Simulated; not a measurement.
# Ca4Mg8Sb8Cu, r2SCAN: a self-consistent calculation at fixed positions

Program: an electronic-structure code (development build), plane waves with its own PAW datasets. The cell is a crystal's, with a point defect. It was generated, and needn't be a real material.

## Input

Lengths are in Å, energies in eV and positions fractional. Keys for the starting density, mixing and convergence are left out.

```yaml
crystal:
  lattice:
    - [4.724849, 0.008802, -7.391384]
    - [-4.580439, 7.549109, 0.079407]
    - [4.699399, 0.143254, 7.375738]
  atoms:
    - { symbol: Ca, position: [0.980795, 0.998732, 0.99848] }
    - { symbol: Ca, position: [0.036272, 0.543439, 0.034237] }
    - { symbol: Ca, position: [0.471658, 0.950361, 0.512167] }
    - { symbol: Ca, position: [0.506721, 0.496195, 0.501867] }
    - { symbol: Mg, position: [0.364741, 0.323189, 0.959497] }
    - { symbol: Mg, position: [0.358707, 0.81228, 0.001598] }
    - { symbol: Mg, position: [0.830205, 0.317416, 0.437524] }
    - { symbol: Mg, position: [0.852814, 0.847962, 0.442924] }
    - { symbol: Mg, position: [0.165823, 0.169921, 0.488385] }
    - { symbol: Mg, position: [0.157635, 0.690198, 0.529667] }
    - { symbol: Mg, position: [0.665098, 0.159482, 0.007087] }
    - { symbol: Mg, position: [0.69326, 0.696199, 0.020516] }
    - { symbol: Sb, position: [0.0858, 0.358603, 0.306525] }
    - { symbol: Sb, position: [0.029956, 0.80952, 0.246219] }
    - { symbol: Sb, position: [0.573735, 0.326227, 0.800273] }
    - { symbol: Sb, position: [0.528632, 0.829838, 0.770061] }
    - { symbol: Sb, position: [0.426987, 0.161172, 0.208411] }
    - { symbol: Sb, position: [0.411664, 0.61562, 0.199455] }
    - { symbol: Sb, position: [0.921804, 0.146409, 0.715535] }
    - { symbol: Sb, position: [0.962205, 0.677515, 0.707725] }
    - { symbol: Cu, position: [0.70337, 0.454704, 0.2631] }
kpoints:
  mp_grid: { grid: [3, 3, 3], shift: [0.5, 0.5, 0.0] }
magnetization:
  spin_polarized: false
scf:
  occupations: { method: fermi_dirac }
  lower_state_search: "off"
hamiltonian:
  pseudopotentials: { kind: paw }
  xc: r2scan
basis:
  ecutwfc: 500
```

## Result

- Free energy: -81332.6976 eV per cell, -3872.9856 eV per atom (its zero depends on the PAW datasets)
- Energy extrapolated to zero smearing: -81332.6534 eV per cell
- Valence electrons: 259
- k-points at the start of the run: 14
- Spin: not polarised

Electrons near each atom are the smooth valence density's integral over a sphere (radii in Å: Ca 1.40, Mg 1.40, Sb 1.40, Cu 1.40). The spheres may overlap, only waves up to 11 Å⁻¹ are summed, and the values aren't ionic charges.

| Atom | Electrons |
|---|---|
| Ca 1 | 8.48 |
| Ca 2 | 8.61 |
| Ca 3 | 8.54 |
| Ca 4 | 8.48 |
| Mg 5 | 9.00 |
| Mg 6 | 8.89 |
| Mg 7 | 8.97 |
| Mg 8 | 8.89 |
| Mg 9 | 8.89 |
| Mg 10 | 9.03 |
| Mg 11 | 9.00 |
| Mg 12 | 9.04 |
| Sb 13 | 13.36 |
| Sb 14 | 13.52 |
| Sb 15 | 13.32 |
| Sb 16 | 13.48 |
| Sb 17 | 13.26 |
| Sb 18 | 13.38 |
| Sb 19 | 13.23 |
| Sb 20 | 13.27 |
| Cu 21 | 18.45 |

Long-wave Fourier components of the smooth valence density, as the integral over the cell of the density times exp(-iG·r), in electrons:

| h k l | d, Å | Re | Im |
|---|---|---|---|
| 0 1 0 | 7.621 | -17.7 | 1.43 |
| 1 0 -1 | 7.383 | -12.8 | 4.10 |
| 0 0 1 | 7.146 | 2.19 | -23.5 |
| 1 0 0 | 7.106 | -4.44 | 12.9 |
| 1 -1 0 | 7.000 | -1.35 | -18.2 |
| 0 1 -1 | 6.926 | 7.64 | -23.2 |
| 1 -1 -1 | 5.353 | 18.5 | 3.92 |
| 1 1 -1 | 5.254 | 10.1 | 13.8 |
| 1 -1 1 | 4.710 | -16.7 | -8.75 |
| 0 1 1 | 4.354 | -3.91 | 25.6 |
| 1 1 0 | 4.318 | 13.9 | 2.04 |
| 1 -2 0 | 4.247 | 5.15 | 22.5 |
| 1 0 -2 | 4.223 | 11.4 | -14.5 |
| 0 2 -1 | 4.205 | -13.3 | 9.68 |

This state isn't known to be the ground state.
